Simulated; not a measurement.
# W2Al2B2, PBEsol: a self-consistent calculation at fixed positions

Program: an electronic-structure code (development build), plane waves with its own PAW datasets. The cell is strained, with displaced atoms. It was generated, and needn't be a real material.

## Input

Lengths are in Å, energies in eV and positions fractional. Keys for the starting density, mixing and convergence are left out.

```yaml
crystal:
  lattice:
    - [3.381968, 0.033454, 0.098908]
    - [1.618332, -6.978287, 0.198161]
    - [-0.095831, 0.066344, -3.110515]
  atoms:
    - { symbol: W, position: [0.923348, 0.203811, 0.735748] }
    - { symbol: W, position: [0.101167, 0.849125, 0.259978] }
    - { symbol: Al, position: [0.303003, 0.3739, 0.209974] }
    - { symbol: Al, position: [0.631455, 0.588414, 0.774718] }
    - { symbol: B, position: [0.440939, 0.083347, 0.248511] }
    - { symbol: B, position: [0.586679, 0.902891, 0.674006] }
kpoints:
  mp_grid: { grid: [6, 3, 6], shift: [0.0, 0.5, 0.0] }
magnetization:
  spin_polarized: false
scf:
  occupations: { method: fermi_dirac }
  lower_state_search: "off"
hamiltonian:
  pseudopotentials: { kind: paw }
  xc: pbesol
basis:
  ecutwfc: 420
```

## Result

- Free energy: -21867.3509 eV per cell, -3644.5585 eV per atom (its zero depends on the PAW datasets)
- Energy extrapolated to zero smearing: -21867.3338 eV per cell
- Valence electrons: 40
- k-points at the start of the run: 56
- Spin: not polarised

Electrons near each atom are the smooth valence density's integral over a sphere (radii in Å: W 1.40, Al 1.40, B 1.15). The spheres may overlap, only waves up to 11 Å⁻¹ are summed, and the values aren't ionic charges.

| Atom | Electrons |
|---|---|
| W 1 | 12.77 |
| W 2 | 12.78 |
| Al 3 | 2.90 |
| Al 4 | 2.38 |
| B 5 | 3.19 |
| B 6 | 3.16 |

Long-wave Fourier components of the smooth valence density, as its integral over the cell times exp(-iG·r), in electrons:

| h k l | d, Å | Re | Im |
|---|---|---|---|
| 0 1 0 | 6.989 | 11.5 | -2.06 |
| 0 2 0 | 3.494 | -8.20 | 3.75 |
| 1 0 0 | 3.299 | 10.2 | -1.06 |
| 1 1 0 | 3.266 | 10.1 | -3.29 |
| 0 0 1 | 3.104 | -1.60 | -0.18 |
| 0 1 -1 | 2.884 | -11.7 | 2.16 |
| 0 1 1 | 2.792 | 9.15 | -2.49 |
| 1 -1 0 | 2.764 | -1.92 | 0.10 |
| 1 2 0 | 2.706 | -2.61 | 0.75 |
| 0 2 -1 | 2.373 | -6.12 | 2.41 |
| 1 1 -1 | 2.332 | -5.79 | 1.42 |
| 0 3 0 | 2.330 | -8.94 | 4.78 |
| 1 0 -1 | 2.318 | 5.88 | -0.87 |
| 0 2 1 | 2.272 | 6.29 | -3.12 |

This state isn't known to be the ground state.
